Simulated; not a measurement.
# Rh5Sr2B4, r2SCAN with spin-orbit coupling: a self-consistent calculation at fixed positions

Program: an electronic-structure code (development build), plane waves with its own PAW datasets. The cell matches entry 1511511 of the Crystallography Open Database, at 0.973 times its volume per atom.

## Input

Lengths are in Å, energies in eV and positions fractional. Keys for the starting density, mixing and convergence are left out.

```yaml
crystal:
  lattice:
    - [-5.487365, 0.0, 0.0]
    - [2.743682, 0.0, 5.760395]
    - [2.743682, 4.958152, 0.0]
  atoms:
    - { symbol: Rh, position: [0.25, 0.5, 0.5] }
    - { symbol: Rh, position: [0.75, 0.5, 0.5] }
    - { symbol: Rh, position: [0.0, 0.0, 0.5] }
    - { symbol: Rh, position: [0.5, 0.0, 0.5] }
    - { symbol: Rh, position: [0.5, 0.0, 0.0] }
    - { symbol: Sr, position: [0.1433, 0.2866, 0.0] }
    - { symbol: Sr, position: [0.8567, 0.7134, 0.0] }
    - { symbol: B, position: [0.465, 0.258, 0.672] }
    - { symbol: B, position: [0.793, 0.258, 0.328] }
    - { symbol: B, position: [0.535, 0.742, 0.328] }
    - { symbol: B, position: [0.207, 0.742, 0.672] }
kpoints:
  mp_grid: { grid: [4, 3, 4], shift: [0.0, 0.0, 0.0] }
magnetization:
  noncollinear: true
  spin_orbit: true
scf:
  occupations: { method: cold, width: 0.0236 }
hamiltonian:
  pseudopotentials: { kind: paw_fr }
  xc: r2scan
basis:
  ecutwfc: 500
```

## Result

- Free energy: -39776.6697 eV per cell, -3616.0609 eV per atom (its zero depends on the PAW datasets)
- Energy extrapolated to zero smearing: -39776.6692 eV per cell
- Valence electrons: 117
- k-points at the start of the run: 48 (the crystal's symmetry wasn't imposed)
- Spin: spinor wavefunctions, with every site's spin moment under 0.01 μB

Electrons near each atom are the smooth valence density's integral over a sphere (radii in Å: Rh 1.40, Sr 1.40, B 1.15). The spheres may overlap, only waves up to 11 Å⁻¹ are summed, and the values aren't ionic charges.

| Atom | Electrons |
|---|---|
| Rh 1 | 16.74 |
| Rh 2 | 16.74 |
| Rh 3 | 16.61 |
| Rh 4 | 16.61 |
| Rh 5 | 16.55 |
| Sr 6 | 8.14 |
| Sr 7 | 8.14 |
| B 8 | 2.98 |
| B 9 | 2.98 |
| B 10 | 2.98 |
| B 11 | 2.98 |

Long-wave Fourier components of the smooth valence density, as its integral over the cell times exp(-iG·r), in electrons:

| h k l | d, Å | Re | Im |
|---|---|---|---|
| 0 1 0 | 5.760 | 10.9 | 0.00 |
| 0 0 1 | 4.958 | -32.5 | 0.00 |
| 1 0 0 | 4.432 | -8.31 | 0.00 |
| 1 -1 0 | 4.432 | -8.31 | 0.00 |
| 1 0 -1 | 4.432 | -8.31 | 0.00 |
| 1 -1 -1 | 4.432 | -8.31 | 0.00 |
| 0 1 1 | 3.758 | 10.1 | 0.00 |
| 0 1 -1 | 3.758 | 10.1 | 0.00 |
| 1 1 0 | 2.999 | -16.9 | 0.00 |
| 1 1 -1 | 2.999 | -16.9 | 0.00 |
| 1 -2 0 | 2.999 | -16.9 | 0.00 |
| 1 -2 -1 | 2.999 | -16.9 | 0.00 |
| 0 2 0 | 2.880 | 38.6 | 0.00 |
| 1 0 1 | 2.750 | -1.81 | 0.00 |

This state isn't known to be the ground state.
